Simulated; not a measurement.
# Sc8, PBEsol: a self-consistent calculation at fixed positions

Program: an electronic-structure code (development build), plane waves with its own PAW datasets. The cell is strained, with displaced atoms. It was generated, and needn't be a real material.

## Input

Lengths are in Å, energies in eV and positions fractional. Keys for the starting density, mixing and convergence are left out.

```yaml
crystal:
  lattice:
    - [4.913837, 2.828893, 0.27342]
    - [-3.213518, 5.549752, -0.162583]
    - [0.283845, 0.01365, 5.12189]
  atoms:
    - { symbol: Sc, position: [0.164898, 0.205044, 0.283242] }
    - { symbol: Sc, position: [0.154881, 0.783771, 0.196444] }
    - { symbol: Sc, position: [0.662788, 0.022416, 0.30833] }
    - { symbol: Sc, position: [0.701877, 0.473935, 0.256056] }
    - { symbol: Sc, position: [0.367999, 0.994059, 0.769905] }
    - { symbol: Sc, position: [0.311612, 0.538294, 0.739773] }
    - { symbol: Sc, position: [0.818447, 0.208198, 0.734998] }
    - { symbol: Sc, position: [0.804151, 0.745382, 0.784778] }
kpoints:
  mp_grid: { grid: [3, 3, 4], shift: [0.5, 0.0, 0.0] }
magnetization:
  spin_polarized: false
scf:
  occupations: { method: fermi_dirac, width: 0.0894 }
  lower_state_search: "off"
hamiltonian:
  pseudopotentials: { kind: paw }
  xc: pbesol
basis:
  ecutwfc: 420
```

## Result

- Free energy: -16888.9474 eV per cell, -2111.1184 eV per atom (its zero depends on the PAW datasets)
- Energy extrapolated to zero smearing: -16888.7606 eV per cell
- Valence electrons: 88
- k-points at the start of the run: 19
- Spin: not polarised

Electrons near each atom are the smooth valence density's integral over a sphere (radii in Å: Sc 1.40). The spheres may overlap, only waves up to 11 Å⁻¹ are summed, and the values aren't ionic charges.

| Atom | Electrons |
|---|---|
| Sc 1 | 9.63 |
| Sc 2 | 9.65 |
| Sc 3 | 9.73 |
| Sc 4 | 9.51 |
| Sc 5 | 9.72 |
| Sc 6 | 9.52 |
| Sc 7 | 9.67 |
| Sc 8 | 9.59 |

Long-wave Fourier components of the smooth valence density, as its integral over the cell times exp(-iG·r), in electrons:

| h k l | d, Å | Re | Im |
|---|---|---|---|
| 0 1 0 | 6.407 | 7.27 | 0.23 |
| 1 0 0 | 5.650 | -0.46 | 2.87 |
| 0 0 1 | 5.099 | -0.82 | 0.95 |
| 1 1 0 | 4.240 | 2.21 | -1.15 |
| 1 -1 0 | 4.235 | -5.05 | -1.08 |
| 0 1 -1 | 4.092 | 3.58 | 8.25 |
| 1 0 1 | 3.983 | 1.62 | -7.14 |
| 0 1 1 | 3.895 | -5.82 | 5.56 |
| 1 0 -1 | 3.614 | 2.15 | 1.40 |
| 1 -1 1 | 3.443 | -9.11 | -7.58 |
| 1 1 1 | 3.325 | -2.90 | -2.54 |
| 0 2 0 | 3.203 | 1.15 | -6.77 |
| 1 1 -1 | 3.199 | 4.90 | 1.36 |
| 1 -1 -1 | 3.100 | 7.98 | -3.74 |

This state isn't known to be the ground state.
